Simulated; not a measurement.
# Nb4Tm6Ga6, PBE: a self-consistent calculation at fixed positions

Program: an electronic-structure code (development build), plane waves with its own PAW datasets. The cell is a known structure type with other elements put in, at an estimated volume. It was generated, and needn't be a real material.

## Input

Lengths are in Å, energies in eV and positions fractional. Keys for the starting density, mixing and convergence are left out.

```yaml
crystal:
  lattice:
    - [4.028206, 6.977053, 0.0]
    - [-4.028206, 6.977053, 0.0]
    - [0.0, 0.0, 5.56965]
  atoms:
    - { symbol: Nb, position: [0.3333, 0.3334, 0.0] }
    - { symbol: Nb, position: [0.6666, 0.6667, 0.5] }
    - { symbol: Nb, position: [0.6667, 0.6666, 0.0] }
    - { symbol: Nb, position: [0.3334, 0.3333, 0.5] }
    - { symbol: Tm, position: [0.244, 0.756, 0.25] }
    - { symbol: Tm, position: [0.244, 0.0, 0.75] }
    - { symbol: Tm, position: [0.0, 0.244, 0.25] }
    - { symbol: Tm, position: [0.756, 0.244, 0.75] }
    - { symbol: Tm, position: [0.756, 0.0, 0.25] }
    - { symbol: Tm, position: [0.0, 0.756, 0.75] }
    - { symbol: Ga, position: [0.61, 0.39, 0.25] }
    - { symbol: Ga, position: [0.61, 0.0, 0.75] }
    - { symbol: Ga, position: [0.0, 0.61, 0.25] }
    - { symbol: Ga, position: [0.39, 0.61, 0.75] }
    - { symbol: Ga, position: [0.39, 0.0, 0.25] }
    - { symbol: Ga, position: [0.0, 0.39, 0.75] }
kpoints:
  mp_grid: { grid: [3, 3, 3], shift: [0.0, 0.0, 0.0] }
magnetization:
  spin_polarized: false
scf:
  occupations: { method: fermi_dirac }
  lower_state_search: "off"
hamiltonian:
  pseudopotentials: { kind: paw }
  xc: pbe
basis:
  ecutwfc: 420
```

## Result

- Free energy: -118378.3716 eV per cell, -7398.6482 eV per atom (its zero depends on the PAW datasets)
- Energy extrapolated to zero smearing: -118377.2458 eV per cell
- Valence electrons: 268
- k-points at the start of the run: 10
- Spin: not polarised

Electrons near each atom are the smooth valence density's integral over a sphere (radii in Å: Nb 1.40, Tm 1.40, Ga 1.40). The spheres may overlap, only waves up to 11 Å⁻¹ are summed, and the values aren't ionic charges.

| Atom | Electrons |
|---|---|
| Nb 1 | 11.29 |
| Nb 2 | 11.29 |
| Nb 3 | 11.29 |
| Nb 4 | 11.29 |
| Tm 5 | 20.99 |
| Tm 6 | 20.99 |
| Tm 7 | 20.99 |
| Tm 8 | 20.99 |
| Tm 9 | 20.99 |
| Tm 10 | 20.99 |
| Ga 11 | 12.30 |
| Ga 12 | 12.30 |
| Ga 13 | 12.30 |
| Ga 14 | 12.30 |
| Ga 15 | 12.30 |
| Ga 16 | 12.30 |

Long-wave Fourier components of the smooth valence density, as its integral over the cell times exp(-iG·r), in electrons:

| h k l | d, Å | Re | Im |
|---|---|---|---|
| 0 1 0 | 6.977 | 9.55 | 0.00 |
| 1 0 0 | 6.977 | 9.55 | 0.00 |
| 1 1 0 | 6.977 | 9.56 | 0.00 |
| 1 -1 0 | 4.028 | -26.4 | 0.00 |
| 1 2 0 | 4.028 | -26.4 | 0.00 |
| 2 1 0 | 4.028 | -26.4 | 0.00 |
| 0 2 0 | 3.489 | -22.9 | 0.00 |
| 2 0 0 | 3.489 | -22.9 | 0.00 |
| 2 2 0 | 3.489 | -22.9 | 0.00 |
| 1 -1 1 | 3.264 | 20.4 | 0.00 |
| 1 -1 -1 | 3.264 | -20.4 | 0.00 |
| 1 2 1 | 3.264 | 20.4 | 0.00 |
| 1 2 -1 | 3.264 | -20.4 | 0.00 |
| 2 1 1 | 3.264 | -20.4 | 0.00 |

This state isn't known to be the ground state.
